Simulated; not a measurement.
# Sc6Sb2Fe, PBE: a self-consistent calculation at fixed positions

Program: an electronic-structure code (development build), plane waves with its own PAW datasets. The cell is strained, with displaced atoms. It was generated, and needn't be a real material.

## Input

Lengths are in Å, energies in eV and positions fractional. Keys for the starting density, mixing and convergence are left out.

```yaml
crystal:
  lattice:
    - [3.919495, 6.781778, 0.00983]
    - [-3.933968, 6.790135, -0.00397]
    - [0.007161, 0.001756, 4.089231]
  atoms:
    - { symbol: Sc, position: [0.21206, 0.731753, 0.03193] }
    - { symbol: Sc, position: [0.758177, 0.014861, 0.032873] }
    - { symbol: Sc, position: [0.99005, 0.261129, 0.030023] }
    - { symbol: Sb, position: [0.310773, 0.327287, 0.051936] }
    - { symbol: Sb, position: [0.674681, 0.664634, 0.042422] }
    - { symbol: Sc, position: [0.590504, 0.356823, 0.514303] }
    - { symbol: Sc, position: [0.405326, 0.022786, 0.53626] }
    - { symbol: Sc, position: [0.014261, 0.575171, 0.452465] }
    - { symbol: Fe, position: [0.002, 0.985919, 0.489497] }
kpoints:
  mp_grid: { grid: [3, 3, 5], shift: [0.0, 0.5, 0.5] }
magnetization:
  spin_polarized: false
scf:
  occupations: { method: fermi_dirac }
  lower_state_search: "off"
hamiltonian:
  pseudopotentials: { kind: paw }
  xc: pbe
basis:
  ecutwfc: 420
```

## Result

- Free energy: -30267.5624 eV per cell, -3363.0625 eV per atom (its zero depends on the PAW datasets)
- Energy extrapolated to zero smearing: -30267.3934 eV per cell
- Valence electrons: 112
- k-points at the start of the run: 23
- Spin: not polarised

Electrons near each atom are the smooth valence density's integral over a sphere (radii in Å: Sc 1.40, Sb 1.40, Fe 1.40). The spheres may overlap, only waves up to 11 Å⁻¹ are summed, and the values aren't ionic charges.

| Atom | Electrons |
|---|---|
| Sc 1 | 9.50 |
| Sc 2 | 9.55 |
| Sc 3 | 9.50 |
| Sb 4 | 13.41 |
| Sb 5 | 13.18 |
| Sc 6 | 9.39 |
| Sc 7 | 9.37 |
| Sc 8 | 9.53 |
| Fe 9 | 15.47 |

Long-wave Fourier components of the smooth valence density, as its integral over the cell times exp(-iG·r), in electrons:

| h k l | d, Å | Re | Im |
|---|---|---|---|
| 0 1 0 | 6.804 | 4.71 | -4.48 |
| 1 0 0 | 6.791 | 9.91 | -0.86 |
| 1 1 0 | 6.786 | 1.90 | 7.33 |
| 0 0 1 | 4.089 | 7.88 | -12.0 |
| 1 -1 0 | 3.927 | 13.6 | -2.18 |
| 1 2 0 | 3.924 | 19.0 | 3.02 |
| 2 1 0 | 3.917 | 21.5 | 3.85 |
| 0 1 -1 | 3.509 | -13.7 | -2.34 |
| 1 0 1 | 3.509 | -6.61 | -2.92 |
| 1 1 1 | 3.504 | -8.38 | -0.47 |
| 1 1 -1 | 3.501 | -13.4 | -4.58 |
| 0 1 1 | 3.501 | -11.4 | 5.45 |
| 1 0 -1 | 3.498 | -6.34 | 5.46 |
| 0 2 0 | 3.402 | 4.03 | -1.19 |

This state isn't known to be the ground state.
